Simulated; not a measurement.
# YbBiC, LDA +U with spin-orbit coupling: a self-consistent calculation at fixed positions

Program: an electronic-structure code (development build), plane waves with its own PAW datasets. The cell is a known structure type with other elements put in, then strained and with its atoms displaced. It was generated, and needn't be a real material.

## Input

Lengths are in Å, energies in eV and positions fractional. Keys for the starting density, mixing and convergence are left out.

```yaml
crystal:
  lattice:
    - [-0.059991, 3.303095, 3.270608]
    - [3.276321, -0.036048, 3.246665]
    - [3.258719, 3.26155, -0.018447]
  atoms:
    - { symbol: Yb, position: [0.251494, 0.246255, 0.27356], spin: 1, spin_axis: [0.70679, 0.70741, -0.004] }
    - { symbol: Bi, position: [0.490414, 0.491715, 0.49851] }
    - { symbol: C, position: [0.022112, 0.035576, 0.971975] }
kpoints:
  mp_grid: { grid: [5, 5, 5], shift: [0.0, 0.5, 0.0] }
magnetization:
  noncollinear: true
  spin_orbit: true
scf:
  occupations: { method: fermi_dirac }
hamiltonian:
  pseudopotentials: { kind: paw_fr }
  xc: lda
  hubbard:
    sites: [{ species: Yb, l: f, u_eff: 7.2 }]
    projectors: all-electron-ortho-atomic
basis:
  ecutwfc: 420
```

## Result

- Free energy: -25939.8711 eV per cell, -8646.6237 eV per atom (its zero depends on the PAW datasets)
- Energy extrapolated to zero smearing: -25939.8334 eV per cell
- Valence electrons: 43
- k-points at the start of the run: 125
- Spin: spinor wavefunctions, with every site's spin moment under 0.01 μB

Electrons near each atom are the smooth valence density's integral over a sphere (radii in Å: Yb 1.40, Bi 1.40, C 1.06). The spheres may overlap, only waves up to 11 Å⁻¹ are summed, and the values aren't ionic charges.

| Atom | Electrons |
|---|---|
| Yb 1 | 22.32 |
| Bi 2 | 13.04 |
| C 3 | 3.13 |

Eigenvalues of the Hubbard occupation matrices (spin and orbital together):

- Yb 1 4f: 0.97 0.97 0.99 0.99 0.99 0.99 0.99 0.99 1.00 1.00 1.00 1.00 1.00 1.00

Long-wave Fourier components of the smooth valence density, as its integral over the cell times exp(-iG·r), in electrons:

| h k l | d, Å | Re | Im |
|---|---|---|---|
| 1 0 0 | 3.845 | -7.22 | -19.7 |
| 0 1 0 | 3.808 | -6.59 | -19.7 |
| 0 0 1 | 3.782 | -9.74 | -17.9 |
| 1 1 1 | 3.753 | -4.39 | 16.6 |
| 1 0 1 | 3.300 | -6.02 | 3.45 |
| 0 1 1 | 3.297 | -6.10 | 2.59 |
| 1 1 0 | 3.268 | -6.42 | -0.16 |
| 1 -1 0 | 2.360 | 21.3 | -0.28 |
| 1 0 -1 | 2.336 | 20.9 | 1.74 |
| 2 1 1 | 2.324 | 20.6 | -1.42 |
| 0 1 -1 | 2.320 | 20.6 | 2.02 |
| 1 2 1 | 2.306 | 20.4 | -1.12 |
| 1 1 2 | 2.305 | 20.1 | -3.08 |
| 1 -1 -1 | 2.007 | -4.74 | 11.8 |

This state isn't known to be the ground state.
